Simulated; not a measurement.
# AgSb2F12, a composed functional: a self-consistent calculation at fixed positions

Program: an electronic-structure code (development build), plane waves with its own PAW datasets. The cell is a known structure type with other elements put in, at an estimated volume, with no exact symmetry. It was generated, and needn't be a real material.

## Input

Lengths are in Å, energies in eV and positions fractional. Keys for the starting density, mixing and convergence are left out.

```yaml
crystal:
  lattice:
    - [5.10061186, 0.02483252, 0.04085632]
    - [2.25497922, 4.92270666, -0.02407251]
    - [0.22380004, 2.20865165, 8.41201411]
  atoms:
    - { symbol: Ag, position: [0.490528, 0.502159, 0.501328] }
    - { symbol: Sb, position: [0.735901, 0.006318, 0.229907] }
    - { symbol: Sb, position: [0.276006, 0.974913, 0.769067] }
    - { symbol: F, position: [0.348916, 0.224605, 0.229169] }
    - { symbol: F, position: [0.664327, 0.758596, 0.774479] }
    - { symbol: F, position: [0.772164, 0.219901, 0.368486] }
    - { symbol: F, position: [0.225903, 0.766119, 0.631415] }
    - { symbol: F, position: [0.695881, 0.772593, 0.131036] }
    - { symbol: F, position: [0.310137, 0.230163, 0.870387] }
    - { symbol: F, position: [0.79484, 0.23945, 0.05863] }
    - { symbol: F, position: [0.2008, 0.76762, 0.940818] }
    - { symbol: F, position: [0.69324, 0.761874, 0.436723] }
    - { symbol: F, position: [0.312933, 0.218041, 0.574211] }
    - { symbol: F, position: [0.12283, 0.777361, 0.297902] }
    - { symbol: F, position: [0.874803, 0.192286, 0.719432] }
kpoints:
  mp_grid: { grid: [4, 4, 2], shift: [0.0, 0.0, 0.5] }
magnetization:
  spin_polarized: false
scf:
  occupations: { method: fermi_dirac }
  lower_state_search: "off"
hamiltonian:
  pseudopotentials: { kind: paw }
  xc: { exchange: { slater: 0.41, pbe: 0.59 }, correlation: pbe }
basis:
  ecutwfc: 420
```

## Result

- Free energy: -29892.2605 eV per cell, -1992.8174 eV per atom (its zero depends on the PAW datasets)
- Energy extrapolated to zero smearing: -29892.1963 eV per cell
- Valence electrons: 133
- k-points at the start of the run: 16
- Spin: not polarised

Electrons near each atom are the smooth valence density's integral over a sphere (radii in Å: Ag 1.40, Sb 1.40, F 0.96). The spheres may overlap, only waves up to 11 Å⁻¹ are summed, and the values aren't ionic charges.

| Atom | Electrons |
|---|---|
| Ag 1 | 18.02 |
| Sb 2 | 14.86 |
| Sb 3 | 14.75 |
| F 4 | 6.75 |
| F 5 | 6.74 |
| F 6 | 6.73 |
| F 7 | 6.74 |
| F 8 | 6.78 |
| F 9 | 6.71 |
| F 10 | 6.74 |
| F 11 | 6.77 |
| F 12 | 6.71 |
| F 13 | 6.74 |
| F 14 | 6.75 |
| F 15 | 6.73 |

Long-wave Fourier components of the smooth valence density, as the integral over the cell of the density times exp(-iG·r), in electrons:

| h k l | d, Å | Re | Im |
|---|---|---|---|
| 0 0 1 | 8.429 | -15.2 | 0.74 |
| 0 1 0 | 4.761 | 18.0 | 2.01 |
| 0 1 1 | 4.665 | 14.8 | -0.80 |
| 1 0 0 | 4.614 | -19.7 | -0.21 |
| 1 1 0 | 4.369 | 14.5 | 1.99 |
| 0 0 2 | 4.214 | -13.2 | 0.60 |
| 1 0 -1 | 4.180 | -14.0 | 2.02 |
| 1 1 1 | 4.151 | 14.9 | 0.05 |
| 1 0 1 | 3.927 | 42.2 | 0.69 |
| 0 1 -1 | 3.768 | 17.5 | -1.28 |
| 1 1 -1 | 3.654 | -39.4 | -2.04 |
| 0 1 2 | 3.629 | -38.0 | -0.35 |
| 1 1 2 | 3.300 | 16.9 | 0.57 |
| 1 0 -2 | 3.233 | -16.3 | -1.97 |

This state isn't known to be the ground state.
